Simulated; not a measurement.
# Au4Li8Sb4, PBE: a self-consistent calculation at fixed positions

Program: an electronic-structure code (development build), plane waves with its own PAW datasets. The cell is a slab in vacuum. It was generated, and needn't be a real material.

## Input

Lengths are in Å, energies in eV and positions fractional. Keys for the starting density, mixing and convergence are left out.

```yaml
crystal:
  lattice:
    - [4.568052, 0.0, 0.0]
    - [0.003386, -4.56625, 0.0]
    - [0.0, 0.0, 28.23000062]
  atoms:
    - { symbol: Au, position: [0.134757, 0.354611, 0.34695776] }
    - { symbol: Au, position: [0.609651, 0.850803, 0.46317098] }
    - { symbol: Au, position: [0.129034, 0.362333, 0.57755209] }
    - { symbol: Au, position: [0.64262, 0.87166, 0.69890188] }
    - { symbol: Li, position: [0.623389, 0.414453, 0.3020093] }
    - { symbol: Li, position: [0.158087, 0.858086, 0.40422425] }
    - { symbol: Li, position: [0.637776, 0.343499, 0.52487238] }
    - { symbol: Li, position: [0.122547, 0.895706, 0.63661333] }
    - { symbol: Sb, position: [0.141217, 0.844968, 0.30109812] }
    - { symbol: Sb, position: [0.613008, 0.34597, 0.41830292] }
    - { symbol: Sb, position: [0.096225, 0.906181, 0.52708618] }
    - { symbol: Sb, position: [0.523002, 0.388146, 0.64371845] }
    - { symbol: Li, position: [0.646061, 0.936695, 0.35058544] }
    - { symbol: Li, position: [0.182188, 0.451492, 0.46778699] }
    - { symbol: Li, position: [0.569094, 0.919835, 0.57953363] }
    - { symbol: Li, position: [0.093198, 0.353889, 0.69848852] }
kpoints:
  mp_grid: { grid: [4, 4, 1], shift: [0.0, 0.0, 0.0] }
magnetization:
  spin_polarized: false
scf:
  occupations: { method: fermi_dirac }
  lower_state_search: "off"
hamiltonian:
  pseudopotentials: { kind: paw }
  xc: pbe
efield:
  axis: 3
  dipole_correction: true
  amplitude: -0.265
basis:
  ecutwfc: 420
```

## Result

- Free energy: -80178.0287 eV per cell, -5011.1268 eV per atom (its zero depends on the PAW datasets)
- Energy extrapolated to zero smearing: -80177.9688 eV per cell
- Valence electrons: 160
- k-points at the start of the run: 10
- Spin: not polarised

Electrons near each atom are the smooth valence density's integral over a sphere (radii in Å: Au 1.40, Li 1.40, Sb 1.40). The spheres may overlap, only waves up to 11 Å⁻¹ are summed, and the values aren't ionic charges.

| Atom | Electrons |
|---|---|
| Au 1 | 17.98 |
| Au 2 | 18.00 |
| Au 3 | 18.02 |
| Au 4 | 17.75 |
| Li 5 | 2.64 |
| Li 6 | 2.79 |
| Li 7 | 2.80 |
| Li 8 | 2.74 |
| Sb 9 | 13.23 |
| Sb 10 | 13.30 |
| Sb 11 | 13.29 |
| Sb 12 | 13.24 |
| Li 13 | 2.86 |
| Li 14 | 2.95 |
| Li 15 | 2.82 |
| Li 16 | 2.60 |

Long-wave Fourier components of the smooth valence density, as its integral over the cell times exp(-iG·r), in electrons:

| h k l | d, Å | Re | Im |
|---|---|---|---|
| 0 0 1 | 28.230 | -110 | -0.77 |
| 0 0 2 | 14.115 | 14.1 | 1.83 |
| 0 0 3 | 9.410 | 33.3 | -1.48 |
| 0 0 4 | 7.058 | -10.7 | -1.23 |
| 0 0 5 | 5.646 | -22.5 | 3.16 |
| 0 0 6 | 4.705 | 15.2 | 0.07 |
| 1 0 0 | 4.568 | -4.91 | -8.00 |
| 0 1 0 | 4.566 | 1.86 | -1.60 |
| 1 0 1 | 4.509 | -11.8 | -10.5 |
| 1 0 -1 | 4.509 | 18.7 | 21.9 |
| 0 1 1 | 4.508 | -1.23 | 8.15 |
| 0 1 -1 | 4.508 | 2.60 | 1.68 |
| 1 0 2 | 4.346 | 1.12 | 5.00 |
| 1 0 -2 | 4.346 | -2.21 | -4.31 |

This state isn't known to be the ground state.
